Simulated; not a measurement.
# F8Li4Cs3, a composed functional: a self-consistent calculation at fixed positions

Program: an electronic-structure code (development build), plane waves with its own PAW datasets. The cell is a crystal's, with a point defect. It was generated, and needn't be a real material.

## Input

Lengths are in Å, energies in eV and positions fractional. Keys for the starting density, mixing and convergence are left out.

```yaml
crystal:
  lattice:
    - [6.066402, -0.020781, 0.004554]
    - [3.053325, -5.876122, -0.002434]
    - [0.110528, -0.00702, -8.256141]
  atoms:
    - { symbol: F, position: [0.63175, 0.695506, 0.743082] }
    - { symbol: F, position: [0.323972, 0.346049, 0.250264] }
    - { symbol: Li, position: [0.434854, 0.611734, 0.64611] }
    - { symbol: Li, position: [0.956802, 0.586686, 0.855334] }
    - { symbol: Li, position: [0.540834, 0.436653, 0.353732] }
    - { symbol: Li, position: [0.032151, 0.440879, 0.139584] }
    - { symbol: Cs, position: [0.644238, 0.190949, 0.914602] }
    - { symbol: Cs, position: [0.356919, 0.807505, 0.068031] }
    - { symbol: Cs, position: [0.809048, 0.853178, 0.433989] }
    - { symbol: F, position: [0.164961, 0.720037, 0.70065] }
    - { symbol: F, position: [0.864251, 0.309095, 0.266669] }
    - { symbol: F, position: [0.604869, 0.273071, 0.586969] }
    - { symbol: F, position: [0.134265, 0.288901, 0.95474] }
    - { symbol: F, position: [0.426582, 0.665941, 0.410524] }
    - { symbol: F, position: [0.854113, 0.760107, 0.07048] }
kpoints:
  mp_grid: { grid: [4, 3, 2], shift: [0.0, 0.5, 0.5] }
magnetization:
  spin_polarized: false
scf:
  occupations: { method: fermi_dirac }
  lower_state_search: "off"
hamiltonian:
  pseudopotentials: { kind: paw }
  xc: { exchange: r2scan, correlation: pbe }
basis:
  ecutwfc: 500
```

## Result

- Free energy: -24371.2209 eV per cell, -1624.7481 eV per atom (its zero depends on the PAW datasets)
- Energy extrapolated to zero smearing: -24371.0446 eV per cell
- Valence electrons: 95
- k-points at the start of the run: 12
- Spin: not polarised

Electrons near each atom are the smooth valence density's integral over a sphere (radii in Å: F 0.96, Li 1.40, Cs 1.40). The spheres may overlap, only waves up to 11 Å⁻¹ are summed, and the values aren't ionic charges.

| Atom | Electrons |
|---|---|
| F 1 | 6.73 |
| F 2 | 6.68 |
| Li 3 | 5.62 |
| Li 4 | 3.07 |
| Li 5 | 5.98 |
| Li 6 | 4.16 |
| Cs 7 | 6.71 |
| Cs 8 | 6.71 |
| Cs 9 | 6.70 |
| F 10 | 6.75 |
| F 11 | 6.67 |
| F 12 | 6.66 |
| F 13 | 6.75 |
| F 14 | 6.80 |
| F 15 | 6.75 |

Long-wave Fourier components of the smooth valence density, as its integral over the cell times exp(-iG·r), in electrons:

| h k l | d, Å | Re | Im |
|---|---|---|---|
| 0 0 1 | 8.256 | 4.41 | -3.68 |
| 0 1 0 | 5.866 | -15.3 | 6.67 |
| 1 1 0 | 5.403 | 4.25 | 5.77 |
| 1 0 0 | 5.373 | -7.67 | 5.15 |
| 0 1 1 | 4.785 | -6.19 | -2.40 |
| 0 1 -1 | 4.778 | 13.0 | -7.67 |
| 1 1 1 | 4.546 | -20.4 | -1.24 |
| 1 0 1 | 4.525 | 11.5 | -7.99 |
| 1 1 -1 | 4.497 | -15.9 | -7.42 |
| 1 0 -1 | 4.482 | 15.3 | -0.71 |
| 0 0 2 | 4.128 | -2.22 | -0.15 |
| 0 1 2 | 3.378 | 17.0 | -0.18 |
| 0 1 -2 | 3.373 | 3.65 | 1.61 |
| 1 1 2 | 3.299 | 1.69 | 2.62 |

This state isn't known to be the ground state.
